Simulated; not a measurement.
# Sm4Zn4As6, PBE: a self-consistent calculation at fixed positions

Program: an electronic-structure code (development build), plane waves with its own PAW datasets. The cell is a known structure type with other elements put in, then strained and with its atoms displaced. It was generated, and needn't be a real material.

## Input

Lengths are in Å, energies in eV and positions fractional. Keys for the starting density, mixing and convergence are left out.

```yaml
crystal:
  lattice:
    - [0.015603, 4.299333, 0.000292]
    - [8.140156, -2.120084, 0.004569]
    - [-1.036514, 2.145237, -9.671417]
  atoms:
    - { symbol: Sm, position: [0.231034, 0.873971, 0.334067] }
    - { symbol: Sm, position: [0.718274, 0.118569, 0.671469] }
    - { symbol: Sm, position: [0.337806, 0.704121, 0.932102] }
    - { symbol: Sm, position: [0.62667, 0.288091, 0.054879] }
    - { symbol: Zn, position: [0.948955, 0.763507, 0.709263] }
    - { symbol: Zn, position: [0.96753, 0.22826, 0.298214] }
    - { symbol: Zn, position: [0.456261, 0.471815, 0.617112] }
    - { symbol: Zn, position: [0.59386, 0.54118, 0.352392] }
    - { symbol: As, position: [0.114058, 0.028217, 0.871651] }
    - { symbol: As, position: [0.897201, 0.974485, 0.138645] }
    - { symbol: As, position: [0.204401, 0.516428, 0.173146] }
    - { symbol: As, position: [0.813436, 0.488488, 0.779554] }
    - { symbol: As, position: [0.386573, 0.230029, 0.437575] }
    - { symbol: As, position: [0.557768, 0.776546, 0.542722] }
kpoints:
  mp_grid: { grid: [5, 3, 2], shift: [0.0, 0.5, 0.5] }
magnetization:
  spin_polarized: false
scf:
  occupations: { method: fermi_dirac }
  lower_state_search: "off"
hamiltonian:
  pseudopotentials: { kind: paw }
  xc: pbe
basis:
  ecutwfc: 420
```

## Result

- Free energy: -75383.1893 eV per cell, -5384.5135 eV per atom (its zero depends on the PAW datasets)
- Energy extrapolated to zero smearing: -75381.5043 eV per cell
- Valence electrons: 202
- k-points at the start of the run: 15
- Spin: not polarised

Electrons near each atom are the smooth valence density's integral over a sphere (radii in Å: Sm 1.40, Zn 1.40, As 1.40). The spheres may overlap, only waves up to 11 Å⁻¹ are summed, and the values aren't ionic charges.

| Atom | Electrons |
|---|---|
| Sm 1 | 13.68 |
| Sm 2 | 13.68 |
| Sm 3 | 13.68 |
| Sm 4 | 13.65 |
| Zn 5 | 11.33 |
| Zn 6 | 11.31 |
| Zn 7 | 11.27 |
| Zn 8 | 11.15 |
| As 9 | 14.04 |
| As 10 | 14.06 |
| As 11 | 14.10 |
| As 12 | 14.19 |
| As 13 | 14.16 |
| As 14 | 14.14 |

Long-wave Fourier components of the smooth valence density, as its integral over the cell times exp(-iG·r), in electrons:

| h k l | d, Å | Re | Im |
|---|---|---|---|
| 0 0 1 | 9.671 | -7.37 | -0.88 |
| 0 1 0 | 8.100 | -2.52 | 1.39 |
| 0 1 -1 | 6.569 | 16.7 | 0.15 |
| 0 1 1 | 5.904 | -10.6 | -2.33 |
| 0 0 2 | 4.835 | -16.5 | -0.88 |
| 0 1 -2 | 4.364 | 8.05 | -6.80 |
| 1 0 0 | 4.093 | -6.77 | 1.43 |
| 1 -1 1 | 4.079 | 1.49 | -2.53 |
| 0 2 0 | 4.050 | 3.67 | -3.44 |
| 1 0 1 | 4.046 | 6.86 | -5.91 |
| 1 -1 0 | 4.033 | 12.7 | -3.10 |
| 0 1 2 | 3.968 | 3.60 | 4.86 |
| 0 2 -1 | 3.888 | 6.71 | -4.06 |
| 0 2 1 | 3.600 | 30.6 | -1.00 |

This state isn't known to be the ground state.
